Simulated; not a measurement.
# TiCs2Cl6, r2SCAN: a self-consistent calculation at fixed positions

Program: an electronic-structure code (development build), plane waves with its own PAW datasets. The cell is strained, with displaced atoms. It was generated, and needn't be a real material.

## Input

Lengths are in Å, energies in eV and positions fractional. Keys for the starting density, mixing and convergence are left out.

```yaml
crystal:
  lattice:
    - [0.044584, 5.076351, 5.179957]
    - [5.202775, 0.009858, 5.214683]
    - [5.133983, 5.042284, 0.07865]
  atoms:
    - { symbol: Ti, position: [0.017074, 0.992173, 0.010341] }
    - { symbol: Cs, position: [0.2014, 0.262563, 0.246235] }
    - { symbol: Cs, position: [0.694385, 0.76594, 0.74678] }
    - { symbol: Cl, position: [0.776727, 0.189793, 0.279629] }
    - { symbol: Cl, position: [0.247032, 0.775336, 0.200986] }
    - { symbol: Cl, position: [0.204494, 0.74949, 0.811319] }
    - { symbol: Cl, position: [0.770947, 0.267585, 0.758285] }
    - { symbol: Cl, position: [0.256258, 0.246166, 0.751252] }
    - { symbol: Cl, position: [0.761011, 0.744028, 0.254243] }
kpoints:
  mp_grid: { grid: [3, 3, 3], shift: [0.0, 0.0, 0.5] }
magnetization:
  spin_polarized: false
scf:
  occupations: { method: fermi_dirac }
  lower_state_search: "off"
hamiltonian:
  pseudopotentials: { kind: paw }
  xc: r2scan
basis:
  ecutwfc: 500
```

## Result

- Free energy: -20395.6428 eV per cell, -2266.1825 eV per atom (its zero depends on the PAW datasets)
- Energy extrapolated to zero smearing: -20395.6428 eV per cell
- Valence electrons: 72
- k-points at the start of the run: 14
- Spin: not polarised

Electrons near each atom are the smooth valence density's integral over a sphere (radii in Å: Ti 1.40, Cs 1.40, Cl 1.28). The spheres may overlap, only waves up to 11 Å⁻¹ are summed, and the values aren't ionic charges.

| Atom | Electrons |
|---|---|
| Ti 1 | 10.92 |
| Cs 2 | 6.70 |
| Cs 3 | 6.71 |
| Cl 4 | 6.23 |
| Cl 5 | 6.32 |
| Cl 6 | 6.26 |
| Cl 7 | 6.21 |
| Cl 8 | 6.20 |
| Cl 9 | 6.20 |

Long-wave Fourier components of the smooth valence density, as the integral over the cell of the density times exp(-iG·r), in electrons:

| h k l | d, Å | Re | Im |
|---|---|---|---|
| 1 1 1 | 5.961 | 13.7 | -1.30 |
| 0 1 0 | 5.946 | 12.6 | 0.76 |
| 1 0 0 | 5.894 | 13.4 | -0.90 |
| 0 0 1 | 5.841 | 13.1 | -0.64 |
| 1 1 0 | 5.157 | 8.53 | -2.47 |
| 0 1 1 | 5.145 | 9.37 | 1.73 |
| 1 0 1 | 5.054 | 9.52 | -9.69 |
| 1 2 1 | 3.683 | 7.40 | -2.13 |
| 2 1 1 | 3.625 | 6.26 | 4.72 |
| 1 -1 0 | 3.614 | 7.55 | 1.64 |
| 1 0 -1 | 3.603 | 7.74 | -1.94 |
| 1 1 2 | 3.597 | 8.30 | 2.45 |
| 0 1 -1 | 3.594 | 6.76 | 5.81 |
| 2 2 1 | 3.128 | 9.02 | -1.87 |

This state isn't known to be the ground state.
